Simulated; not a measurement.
# Ga4Sr4Sn4, a composed functional: a self-consistent calculation at fixed positions

Program: an electronic-structure code (development build), plane waves with its own PAW datasets. The cell is strained, with displaced atoms. It was generated, and needn't be a real material.

## Input

Lengths are in Å, energies in eV and positions fractional. Keys for the starting density, mixing and convergence are left out.

```yaml
crystal:
  lattice:
    - [4.617509, -0.008074, -0.063655]
    - [-2.315747, 3.877341, 0.059075]
    - [-0.260995, 0.129002, 18.585662]
  atoms:
    - { symbol: Ga, position: [0.349193, 0.632171, 0.159264] }
    - { symbol: Ga, position: [0.67638, 0.321998, 0.664691] }
    - { symbol: Ga, position: [0.280636, 0.665272, 0.326419] }
    - { symbol: Ga, position: [0.666372, 0.320398, 0.833756] }
    - { symbol: Sr, position: [0.998331, 0.01842, 0.009146] }
    - { symbol: Sr, position: [0.000439, 0.994893, 0.495315] }
    - { symbol: Sn, position: [0.298814, 0.619949, 0.614202] }
    - { symbol: Sn, position: [0.653592, 0.319043, 0.121314] }
    - { symbol: Sn, position: [0.308601, 0.698819, 0.888812] }
    - { symbol: Sn, position: [0.719528, 0.343345, 0.390724] }
    - { symbol: Sr, position: [0.015611, 0.003997, 0.242892] }
    - { symbol: Sr, position: [0.988457, 0.982927, 0.737815] }
kpoints:
  mp_grid: { grid: [5, 5, 1], shift: [0.5, 0.5, 0.0] }
magnetization:
  spin_polarized: false
scf:
  occupations: { method: gaussian, width: 0.2782 }
  lower_state_search: "off"
hamiltonian:
  pseudopotentials: { kind: paw }
  xc:
    exchange: { pbe: { weight: 1.0, kappa: 1.221, mu: 0.2354 } }
    correlation: { pbe: { weight: 1.0, beta: 0.0528 } }
basis:
  ecutwfc: 420
```

## Result

- Free energy: -53652.0346 eV per cell, -4471.0029 eV per atom (its zero depends on the PAW datasets)
- Energy extrapolated to zero smearing: -53651.9864 eV per cell
- Valence electrons: 148
- k-points at the start of the run: 13
- Spin: not polarised

Electrons near each atom are the smooth valence density's integral over a sphere (radii in Å: Ga 1.40, Sr 1.40, Sn 1.40). The spheres may overlap, only waves up to 11 Å⁻¹ are summed, and the values aren't ionic charges.

| Atom | Electrons |
|---|---|
| Ga 1 | 12.09 |
| Ga 2 | 12.06 |
| Ga 3 | 12.01 |
| Ga 4 | 11.98 |
| Sr 5 | 8.03 |
| Sr 6 | 8.04 |
| Sn 7 | 12.36 |
| Sn 8 | 12.42 |
| Sn 9 | 12.32 |
| Sn 10 | 12.36 |
| Sr 11 | 8.17 |
| Sr 12 | 8.16 |

Long-wave Fourier components of the smooth valence density, as its integral over the cell times exp(-iG·r), in electrons:

| h k l | d, Å | Re | Im |
|---|---|---|---|
| 0 0 1 | 18.579 | 0.04 | -1.24 |
| 0 0 2 | 9.290 | -17.2 | -4.16 |
| 0 0 3 | 6.193 | -0.96 | -0.71 |
| 0 0 4 | 4.645 | -37.2 | 4.31 |
| 1 -1 0 | 3.971 | -22.3 | -0.10 |
| 1 0 0 | 3.960 | -8.02 | -1.29 |
| 1 -1 -1 | 3.908 | -6.78 | 2.52 |
| 1 0 -1 | 3.886 | 2.73 | -0.32 |
| 0 1 0 | 3.873 | -17.4 | -3.18 |
| 1 0 1 | 3.860 | -14.5 | -2.93 |
| 1 -1 1 | 3.859 | 10.1 | -1.74 |
| 0 1 1 | 3.802 | 10.2 | 2.87 |
| 0 1 -1 | 3.781 | -4.80 | -0.74 |
| 0 0 5 | 3.716 | -3.23 | -2.24 |

This state isn't known to be the ground state.
